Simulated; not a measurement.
# Te2KNi2, PBE: a self-consistent calculation at fixed positions

Program: an electronic-structure code (development build), plane waves with its own PAW datasets. The cell is a known structure type with other elements put in, then strained and with its atoms displaced. It was generated, and needn't be a real material.

## Input

Lengths are in Å, energies in eV and positions fractional. Keys for the starting density, mixing and convergence are left out.

```yaml
crystal:
  lattice:
    - [0.023042, 4.172496, 0.03234]
    - [4.11874, 0.023042, -0.047163]
    - [2.152091, 2.04209, -7.264305]
  atoms:
    - { symbol: Te, position: [0.343515, 0.381741, 0.264292] }
    - { symbol: Te, position: [0.643599, 0.617497, 0.71966] }
    - { symbol: K, position: [0.003548, 0.011454, 0.000203] }
    - { symbol: Ni, position: [0.756162, 0.227086, 0.506768] }
    - { symbol: Ni, position: [0.249967, 0.745191, 0.502254] }
kpoints:
  mp_grid: { grid: [5, 5, 3], shift: [0.0, 0.0, 0.5] }
magnetization:
  spin_polarized: false
scf:
  occupations: { method: fermi_dirac }
  lower_state_search: "off"
hamiltonian:
  pseudopotentials: { kind: paw }
  xc: pbe
basis:
  ecutwfc: 420
```

## Result

- Free energy: -27178.8109 eV per cell, -5435.7622 eV per atom (its zero depends on the PAW datasets)
- Energy extrapolated to zero smearing: -27178.7049 eV per cell
- Valence electrons: 77
- k-points at the start of the run: 38
- Spin: not polarised

Electrons near each atom are the smooth valence density's integral over a sphere (radii in Å: Te 1.40, K 1.40, Ni 1.38). The spheres may overlap, only waves up to 11 Å⁻¹ are summed, and the values aren't ionic charges.

| Atom | Electrons |
|---|---|
| Te 1 | 14.14 |
| Te 2 | 14.23 |
| K 3 | 7.88 |
| Ni 4 | 17.44 |
| Ni 5 | 17.42 |

Long-wave Fourier components of the smooth valence density, as its integral over the cell times exp(-iG·r), in electrons:

| h k l | d, Å | Re | Im |
|---|---|---|---|
| 0 0 1 | 7.255 | -30.3 | 0.74 |
| 1 0 0 | 4.026 | -6.80 | -0.71 |
| 1 0 1 | 3.993 | -11.4 | -1.60 |
| 0 1 1 | 3.985 | -8.13 | -1.21 |
| 0 1 0 | 3.938 | -9.06 | -0.35 |
| 0 0 2 | 3.627 | 14.4 | -3.82 |
| 1 0 -1 | 3.184 | 22.5 | -0.28 |
| 0 1 2 | 3.171 | 23.5 | 1.43 |
| 1 0 2 | 3.135 | 21.7 | 1.92 |
| 0 1 -1 | 3.101 | 18.0 | -1.31 |
| 1 1 1 | 2.947 | -3.59 | 0.19 |
| 1 -1 0 | 2.914 | -3.77 | 3.77 |
| 1 1 2 | 2.736 | 27.7 | -0.57 |
| 1 -1 -1 | 2.730 | 24.6 | -1.72 |

This state isn't known to be the ground state.
